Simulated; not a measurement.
# InNd3, PBE: a self-consistent calculation at fixed positions

Program: an electronic-structure code (development build), plane waves with its own PAW datasets. The cell matches entry 1538085 of the Crystallography Open Database, at 1.049 times its volume per atom.

## Input

Lengths are in Å, energies in eV and positions fractional. Keys for the starting density, mixing and convergence are left out.

```yaml
crystal:
  lattice:
    - [5.02009656, 0.0, 0.0]
    - [0.0, 5.02009656, 0.0]
    - [0.0, 0.0, 5.02009656]
  atoms:
    - { symbol: In, position: [0.0, 0.0, 0.0] }
    - { symbol: Nd, position: [0.0, 0.5, 0.5], spin: 3.0 }
    - { symbol: Nd, position: [0.5, 0.0, 0.5], spin: 3.0 }
    - { symbol: Nd, position: [0.5, 0.5, 0.0], spin: 3.0 }
kpoints:
  mp_grid: { grid: [4, 4, 4], shift: [0.5, 0.5, 0.5] }
magnetization:
  spin_polarized: true
scf:
  occupations: { method: fermi_dirac }
hamiltonian:
  pseudopotentials: { kind: paw }
  xc: pbe
basis:
  ecutwfc: 420
```

## Result

- Free energy: -27592.0023 eV per cell, -6898.0006 eV per atom (its zero depends on the PAW datasets)
- Energy extrapolated to zero smearing: -27591.8258 eV per cell
- Valence electrons: 55
- k-points at the start of the run: 32 (the crystal's symmetry wasn't imposed)
- Spin: collinear
- Total spin moment of the cell: about 11.7 μB

Electrons near each atom are the smooth valence density's integral over a sphere (radii in Å: In 1.40, Nd 1.40). The spheres may overlap, only waves up to 11 Å⁻¹ are summed, and the values aren't ionic charges. The spin moments are the program's own, from other spheres that don't overlap.

| Atom | Electrons | Spin moment, μB |
|---|---|---|
| In 1 | 11.48 | -0.08 |
| Nd 2 | 11.60 | 3.67 |
| Nd 3 | 11.60 | 3.67 |
| Nd 4 | 11.60 | 3.67 |

Long-wave Fourier components of the smooth valence density, as its integral over the cell times exp(-iG·r), in electrons:

| h k l | d, Å | Re | Im |
|---|---|---|---|
| 0 0 1 | 5.020 | 0.22 | 0.00 |
| 0 1 0 | 5.020 | 0.22 | 0.00 |
| 1 0 0 | 5.020 | 0.22 | 0.00 |
| 0 1 1 | 3.550 | 0.82 | 0.00 |
| 0 1 -1 | 3.550 | 0.82 | 0.00 |
| 1 0 1 | 3.550 | 0.82 | 0.00 |
| 1 0 -1 | 3.550 | 0.82 | 0.00 |
| 1 1 0 | 3.550 | 0.82 | 0.00 |
| 1 -1 0 | 3.550 | 0.82 | 0.00 |
| 1 1 1 | 2.898 | 26.1 | 0.00 |
| 1 1 -1 | 2.898 | 26.1 | 0.00 |
| 1 -1 1 | 2.898 | 26.1 | 0.00 |
| 1 -1 -1 | 2.898 | 26.1 | 0.00 |
| 0 0 2 | 2.510 | 21.7 | 0.00 |

This state isn't known to be the ground state. An open f shell has many self-consistent states, and a run often ends in a higher one.
